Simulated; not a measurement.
# HgAs2O6, PBE: a self-consistent calculation at fixed positions

Program: an electronic-structure code (development build), plane waves with its own PAW datasets. The cell is strained, with displaced atoms. It was generated, and needn't be a real material.

## Input

Lengths are in Å, energies in eV and positions fractional. Keys for the starting density, mixing and convergence are left out.

```yaml
crystal:
  lattice:
    - [4.761208, 0.009102, 0.010439]
    - [-2.372721, 4.179783, -0.045218]
    - [0.01073, -0.047473, 4.987585]
  atoms:
    - { symbol: Hg, position: [0.0127, 0.001336, 0.032104] }
    - { symbol: As, position: [0.357951, 0.696265, 0.463508] }
    - { symbol: As, position: [0.640441, 0.345055, 0.571473] }
    - { symbol: O, position: [0.408109, 0.980798, 0.297969] }
    - { symbol: O, position: [0.041433, 0.355399, 0.28088] }
    - { symbol: O, position: [0.66336, 0.625565, 0.298251] }
    - { symbol: O, position: [0.978924, 0.571818, 0.692827] }
    - { symbol: O, position: [0.640446, 0.997405, 0.743531] }
    - { symbol: O, position: [0.389172, 0.409136, 0.691025] }
kpoints:
  mp_grid: { grid: [4, 4, 4], shift: [0.5, 0.5, 0.0] }
magnetization:
  spin_polarized: false
scf:
  occupations: { method: fermi_dirac }
  lower_state_search: "off"
hamiltonian:
  pseudopotentials: { kind: paw }
  xc: pbe
basis:
  ecutwfc: 420
```

## Result

- Free energy: -26918.7068 eV per cell, -2990.9674 eV per atom (its zero depends on the PAW datasets)
- Energy extrapolated to zero smearing: -26918.7064 eV per cell
- Valence electrons: 86
- k-points at the start of the run: 32
- Spin: not polarised

Electrons near each atom are the smooth valence density's integral over a sphere (radii in Å: Hg 1.40, As 1.40, O 0.95). The spheres may overlap, only waves up to 11 Å⁻¹ are summed, and the values aren't ionic charges.

| Atom | Electrons |
|---|---|
| Hg 1 | 18.57 |
| As 2 | 16.90 |
| As 3 | 17.56 |
| O 4 | 6.02 |
| O 5 | 5.75 |
| O 6 | 5.79 |
| O 7 | 6.01 |
| O 8 | 5.70 |
| O 9 | 6.15 |

Long-wave Fourier components of the smooth valence density, as the integral over the cell of the density times exp(-iG·r), in electrons:

| h k l | d, Å | Re | Im |
|---|---|---|---|
| 0 0 1 | 4.987 | -15.4 | -0.95 |
| 0 1 0 | 4.184 | -0.65 | 0.94 |
| 1 0 0 | 4.145 | -3.40 | 0.35 |
| 1 -1 0 | 4.131 | 1.86 | 0.83 |
| 0 1 -1 | 3.236 | 18.0 | 3.62 |
| 1 -1 1 | 3.202 | 26.0 | -3.31 |
| 1 0 -1 | 3.196 | 32.2 | 4.37 |
| 1 0 1 | 3.179 | 18.9 | -4.23 |
| 0 1 1 | 3.175 | 30.2 | -7.78 |
| 1 -1 -1 | 3.161 | 15.0 | 3.45 |
| 0 0 2 | 2.493 | 3.24 | -6.68 |
| 1 1 0 | 2.411 | 14.6 | -3.68 |
| 1 -2 0 | 2.403 | 13.8 | 5.13 |
| 2 -1 0 | 2.381 | 19.9 | 2.30 |

This state isn't known to be the ground state.
